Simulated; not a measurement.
# K2Au2S2, revPBE: a self-consistent calculation at fixed positions

Program: an electronic-structure code (development build), plane waves with its own PAW datasets. The cell is a known structure type with other elements put in, at an estimated volume, with no exact symmetry. It was generated, and needn't be a real material.

## Input

Lengths are in Å, energies in eV and positions fractional. Keys for the starting density, mixing and convergence are left out.

```yaml
crystal:
  lattice:
    - [3.14000541, 3.96538672, -0.00171102]
    - [3.18875496, -4.00453516, -0.03057934]
    - [0.03339738, -0.02397627, -6.75460317]
  atoms:
    - { symbol: K, position: [0.369196, 0.652539, 0.756671] }
    - { symbol: K, position: [0.653425, 0.389657, 0.263148] }
    - { symbol: Au, position: [0.998267, 0.992369, 0.010886] }
    - { symbol: Au, position: [0.975943, 0.979206, 0.491405] }
    - { symbol: S, position: [0.79065, 0.223166, 0.747639] }
    - { symbol: S, position: [0.221788, 0.778701, 0.235194] }
kpoints:
  mp_grid: { grid: [4, 4, 3], shift: [0.5, 0.0, 0.0] }
magnetization:
  spin_polarized: false
scf:
  occupations: { method: fermi_dirac, width: 0.0837 }
  lower_state_search: "off"
hamiltonian:
  pseudopotentials: { kind: paw }
  xc: revpbe
basis:
  ecutwfc: 420
```

## Result

- Free energy: -31214.0867 eV per cell, -5202.3478 eV per atom (its zero depends on the PAW datasets)
- Energy extrapolated to zero smearing: -31214.0867 eV per cell
- Valence electrons: 68
- k-points at the start of the run: 24
- Spin: not polarised

Electrons near each atom are the smooth valence density's integral over a sphere (radii in Å: K 1.40, Au 1.40, S 1.32). The spheres may overlap, only waves up to 11 Å⁻¹ are summed, and the values aren't ionic charges.

| Atom | Electrons |
|---|---|
| K 1 | 7.83 |
| K 2 | 7.83 |
| Au 3 | 17.88 |
| Au 4 | 17.79 |
| S 5 | 5.29 |
| S 6 | 5.38 |

Long-wave Fourier components of the smooth valence density, as the integral over the cell of the density times exp(-iG·r), in electrons:

| h k l | d, Å | Re | Im |
|---|---|---|---|
| 0 0 1 | 6.754 | 0.08 | -2.04 |
| 0 1 0 | 4.986 | 23.7 | 4.05 |
| 1 0 0 | 4.926 | 24.6 | 3.09 |
| 0 1 1 | 4.035 | -0.95 | -0.82 |
| 0 1 -1 | 3.988 | 1.75 | 0.36 |
| 1 0 1 | 3.987 | 2.62 | -5.17 |
| 1 -1 0 | 3.985 | 19.5 | -0.11 |
| 1 0 -1 | 3.974 | -2.02 | -0.89 |
| 1 -1 -1 | 3.443 | 13.2 | 2.04 |
| 1 -1 1 | 3.421 | -13.7 | -2.38 |
| 0 0 2 | 3.377 | 8.10 | 0.32 |
| 1 1 0 | 3.164 | 39.6 | 1.78 |
| 1 1 1 | 2.876 | 0.18 | -3.58 |
| 1 1 -1 | 2.854 | 0.61 | -1.14 |

This state isn't known to be the ground state.
